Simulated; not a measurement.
# S4Nd2, r2SCAN: a self-consistent calculation at fixed positions

Program: an electronic-structure code (development build), plane waves with its own PAW datasets. The cell is a known structure type with other elements put in, at an estimated volume. It was generated, and needn't be a real material.

## Input

Lengths are in Å, energies in eV and positions fractional. Keys for the starting density, mixing and convergence are left out.

```yaml
crystal:
  lattice:
    - [4.041312, 0.0, 0.0]
    - [0.0, 4.041312, 0.0]
    - [0.0, 0.0, 8.245264]
  atoms:
    - { symbol: S, position: [0.0, 0.0, 0.0] }
    - { symbol: S, position: [0.5, 0.5, 0.0] }
    - { symbol: S, position: [0.5, 0.0, 0.63] }
    - { symbol: S, position: [0.0, 0.5, 0.37] }
    - { symbol: Nd, position: [0.5, 0.0, 0.27], spin: 3.0 }
    - { symbol: Nd, position: [0.0, 0.5, 0.73], spin: -3.0 }
kpoints:
  mp_grid: { grid: [5, 5, 3], shift: [0.5, 0.5, 0.0] }
magnetization:
  spin_polarized: true
scf:
  occupations: { method: fermi_dirac }
hamiltonian:
  pseudopotentials: { kind: paw }
  xc: r2scan
basis:
  ecutwfc: 500
```

## Result

- Free energy: -18325.4396 eV per cell, -3054.2399 eV per atom (its zero depends on the PAW datasets)
- Energy extrapolated to zero smearing: -18325.4103 eV per cell
- Valence electrons: 52
- k-points at the start of the run: 38 (the crystal's symmetry wasn't imposed)
- Spin: collinear
- Total spin moment of the cell: about 0.0 μB

Electrons near each atom are the smooth valence density's integral over a sphere (radii in Å: S 1.32, Nd 1.40). The spheres may overlap, only waves up to 11 Å⁻¹ are summed, and the values aren't ionic charges. The spin moments are the program's own, from other spheres that don't overlap.

| Atom | Electrons | Spin moment, μB |
|---|---|---|
| S 1 | 5.17 | 0.00 |
| S 2 | 5.17 | 0.00 |
| S 3 | 5.36 | 0.03 |
| S 4 | 5.36 | -0.03 |
| Nd 5 | 11.38 | 3.06 |
| Nd 6 | 11.38 | -3.06 |

Long-wave Fourier components of the smooth valence density, as its integral over the cell times exp(-iG·r), in electrons:

| h k l | d, Å | Re | Im |
|---|---|---|---|
| 0 0 1 | 8.245 | 0.22 | 0.00 |
| 0 0 2 | 4.123 | -10.0 | 0.00 |
| 0 1 1 | 3.629 | 0.00 | -10.7 |
| 0 1 -1 | 3.629 | 0.00 | 10.7 |
| 1 0 1 | 3.629 | 0.00 | 10.7 |
| 1 0 -1 | 3.629 | 0.00 | -10.7 |
| 0 1 2 | 2.886 | 0.00 | -1.91 |
| 0 1 -2 | 2.886 | 0.00 | 1.91 |
| 1 0 2 | 2.886 | 0.00 | 1.91 |
| 1 0 -2 | 2.886 | 0.00 | -1.91 |
| 1 1 0 | 2.858 | -12.4 | 0.00 |
| 1 -1 0 | 2.858 | -12.4 | 0.00 |
| 0 0 3 | 2.748 | 11.9 | 0.00 |
| 1 1 1 | 2.700 | 8.64 | 0.00 |

This state isn't known to be the ground state. An open f shell has many self-consistent states, and a run often ends in a higher one.
